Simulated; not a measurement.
# Ge5, r2SCAN: a self-consistent calculation at fixed positions

Program: an electronic-structure code (development build), plane waves with its own PAW datasets. The cell is a crystal's, with a point defect. It was generated, and needn't be a real material.

## Input

Lengths are in Å, energies in eV and positions fractional. Keys for the starting density, mixing and convergence are left out.

```yaml
crystal:
  lattice:
    - [-0.093959, -0.022946, 4.224868]
    - [3.445947, -3.346227, 2.05718]
    - [3.591451, 3.397772, -2.203395]
  atoms:
    - { symbol: Ge, position: [0.085963, 0.16177, 0.368034] }
    - { symbol: Ge, position: [0.288222, 0.589228, 0.19485] }
    - { symbol: Ge, position: [0.765069, 0.888456, 0.539927] }
    - { symbol: Ge, position: [0.679508, 0.359691, 0.789961] }
    - { symbol: Ge, position: [0.484595, 0.927394, 0.007525] }
kpoints:
  mp_grid: { grid: [5, 4, 4], shift: [0.0, 0.5, 0.0] }
magnetization:
  spin_polarized: false
scf:
  occupations: { method: fermi_dirac }
  lower_state_search: "off"
hamiltonian:
  pseudopotentials: { kind: paw }
  xc: r2scan
basis:
  ecutwfc: 500
```

## Result

- Free energy: -21511.2949 eV per cell, -4302.2590 eV per atom (its zero depends on the PAW datasets)
- Energy extrapolated to zero smearing: -21511.2581 eV per cell
- Valence electrons: 70
- k-points at the start of the run: 40
- Spin: not polarised

Electrons near each atom are the smooth valence density's integral over a sphere (radii in Å: Ge 1.40). The spheres may overlap, only waves up to 11 Å⁻¹ are summed, and the values aren't ionic charges.

| Atom | Electrons |
|---|---|
| Ge 1 | 12.82 |
| Ge 2 | 12.66 |
| Ge 3 | 12.93 |
| Ge 4 | 12.66 |
| Ge 5 | 12.79 |

Long-wave Fourier components of the smooth valence density, as its integral over the cell times exp(-iG·r), in electrons:

| h k l | d, Å | Re | Im |
|---|---|---|---|
| 0 0 1 | 4.894 | -0.70 | -6.02 |
| 0 1 0 | 4.823 | 8.35 | -0.04 |
| 1 0 -1 | 3.690 | 6.03 | -0.73 |
| 1 1 -1 | 3.592 | 2.70 | -6.59 |
| 1 0 0 | 3.558 | -7.44 | 3.35 |
| 1 1 0 | 3.553 | 2.92 | -2.63 |
| 0 1 1 | 3.516 | -1.75 | 3.33 |
| 0 1 -1 | 3.360 | -11.5 | 4.48 |
| 1 0 -2 | 2.570 | -3.14 | -0.61 |
| 1 -1 -1 | 2.537 | -38.1 | 0.08 |
| 1 1 -2 | 2.505 | -40.0 | -3.55 |
| 1 1 1 | 2.466 | 0.84 | -2.73 |
| 1 -1 0 | 2.464 | -0.62 | 13.2 |
| 1 2 0 | 2.459 | -35.0 | -16.3 |

This state isn't known to be the ground state.
